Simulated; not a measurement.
# BrClYb2O2, r2SCAN: a self-consistent calculation at fixed positions

Program: an electronic-structure code (development build), plane waves with its own PAW datasets. The cell is a crystal's, with a point defect. It was generated, and needn't be a real material.

## Input

Lengths are in Å, energies in eV and positions fractional. Keys for the starting density, mixing and convergence are left out.

```yaml
crystal:
  lattice:
    - [3.628743, 0.013444, 0.004824]
    - [0.013444, 3.828666, 0.044004]
    - [0.010591, 0.096607, 8.194362]
  atoms:
    - { symbol: Br, position: [0.058508, 0.575096, 0.693734] }
    - { symbol: Cl, position: [0.52347, 0.968182, 0.316919] }
    - { symbol: Yb, position: [0.991653, 0.512457, 0.124272] }
    - { symbol: Yb, position: [0.500262, 0.98817, 0.886441] }
    - { symbol: O, position: [0.984641, 0.010247, 0.018432] }
    - { symbol: O, position: [0.520556, 0.504918, 0.011942] }
kpoints:
  mp_grid: { grid: [5, 5, 3], shift: [0.5, 0.0, 0.5] }
magnetization:
  spin_polarized: false
scf:
  occupations: { method: gaussian, width: 0.021 }
  lower_state_search: standard
hamiltonian:
  pseudopotentials: { kind: paw }
  xc: r2scan
basis:
  ecutwfc: 500
```

## Result

- Free energy: -32635.3884 eV per cell, -5439.2314 eV per atom (its zero depends on the PAW datasets)
- Energy extrapolated to zero smearing: -32635.3860 eV per cell
- Valence electrons: 74
- k-points at the start of the run: 38
- Spin: not polarised

Electrons near each atom are the smooth valence density's integral over a sphere (radii in Å: Br 1.40, Cl 1.28, Yb 1.40, O 0.95). The spheres may overlap, only waves up to 11 Å⁻¹ are summed, and the values aren't ionic charges.

| Atom | Electrons |
|---|---|
| Br 1 | 6.16 |
| Cl 2 | 6.23 |
| Yb 3 | 22.53 |
| Yb 4 | 22.36 |
| O 5 | 5.89 |
| O 6 | 5.91 |

Long-wave Fourier components of the smooth valence density, as its integral over the cell times exp(-iG·r), in electrons:

| h k l | d, Å | Re | Im |
|---|---|---|---|
| 0 0 1 | 8.193 | 39.6 | -2.25 |
| 0 0 2 | 4.096 | 6.71 | -1.35 |
| 0 1 0 | 3.828 | 0.94 | 5.50 |
| 1 0 0 | 3.629 | -0.81 | 1.35 |
| 0 1 1 | 3.499 | -0.53 | 17.7 |
| 0 1 -1 | 3.437 | 0.91 | -15.8 |
| 1 0 1 | 3.321 | 2.18 | -15.0 |
| 1 0 -1 | 3.315 | -2.72 | 18.8 |
| 0 1 2 | 2.830 | 1.96 | 33.5 |
| 0 1 -2 | 2.765 | 1.35 | -35.5 |
| 0 0 3 | 2.731 | -6.12 | -0.73 |
| 1 0 2 | 2.720 | -1.70 | -33.2 |
| 1 0 -2 | 2.713 | -1.87 | 35.8 |
| 1 1 0 | 2.643 | -26.0 | 0.23 |

This state isn't known to be the ground state.
